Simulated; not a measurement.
# S2Nd2, r2SCAN: a self-consistent calculation at fixed positions

Program: an electronic-structure code (development build), plane waves with its own PAW datasets. The cell is disordered. It was generated, and needn't be a real material.

## Input

Lengths are in Å, energies in eV and positions fractional. Keys for the starting density, mixing and convergence are left out.

```yaml
crystal:
  lattice:
    - [4.709428, -0.888023, -0.138641]
    - [-0.98731, 4.369806, -0.248239]
    - [-0.909814, -0.440279, 4.920532]
  atoms:
    - { symbol: S, position: [0.6885, 0.956253, 0.735217] }
    - { symbol: S, position: [0.065454, 0.015444, 0.439297] }
    - { symbol: Nd, position: [0.136226, 0.614322, 0.894017] }
    - { symbol: Nd, position: [0.617729, 0.357375, 0.280498] }
kpoints:
  mp_grid: { grid: [4, 5, 4], shift: [0.5, 0.5, 0.0] }
magnetization:
  spin_polarized: false
scf:
  occupations: { method: fermi_dirac, width: 0.0179 }
  lower_state_search: standard
hamiltonian:
  pseudopotentials: { kind: paw }
  xc: r2scan
basis:
  ecutwfc: 500
```

## Result

- Free energy: -16501.1037 eV per cell, -4125.2759 eV per atom (its zero depends on the PAW datasets)
- Energy extrapolated to zero smearing: -16501.0887 eV per cell
- Valence electrons: 40
- k-points at the start of the run: 40
- Spin: not polarised

Electrons near each atom are the smooth valence density's integral over a sphere (radii in Å: S 1.32, Nd 1.40). The spheres may overlap, only waves up to 11 Å⁻¹ are summed, and the values aren't ionic charges.

| Atom | Electrons |
|---|---|
| S 1 | 5.41 |
| S 2 | 5.41 |
| Nd 3 | 11.62 |
| Nd 4 | 11.62 |

Long-wave Fourier components of the smooth valence density, as its integral over the cell times exp(-iG·r), in electrons:

| h k l | d, Å | Re | Im |
|---|---|---|---|
| 0 0 1 | 4.838 | 1.41 | -0.86 |
| 1 0 0 | 4.264 | 1.44 | 1.40 |
| 0 1 0 | 4.044 | -4.48 | -0.40 |
| 1 -1 0 | 3.863 | -5.93 | -4.84 |
| 1 0 -1 | 3.691 | -2.95 | -11.6 |
| 0 1 -1 | 3.449 | 3.13 | 2.32 |
| 1 -1 -1 | 3.083 | 2.73 | 7.76 |
| 1 -1 1 | 2.958 | -16.9 | -2.31 |
| 1 0 1 | 2.862 | 6.38 | 1.46 |
| 0 1 1 | 2.844 | -13.1 | 6.49 |
| 1 1 -1 | 2.470 | 1.77 | 10.9 |
| 1 1 0 | 2.460 | 5.23 | 6.09 |
| 0 0 2 | 2.419 | -3.78 | 7.36 |
| 1 0 -2 | 2.375 | 2.60 | -8.43 |

This state isn't known to be the ground state.
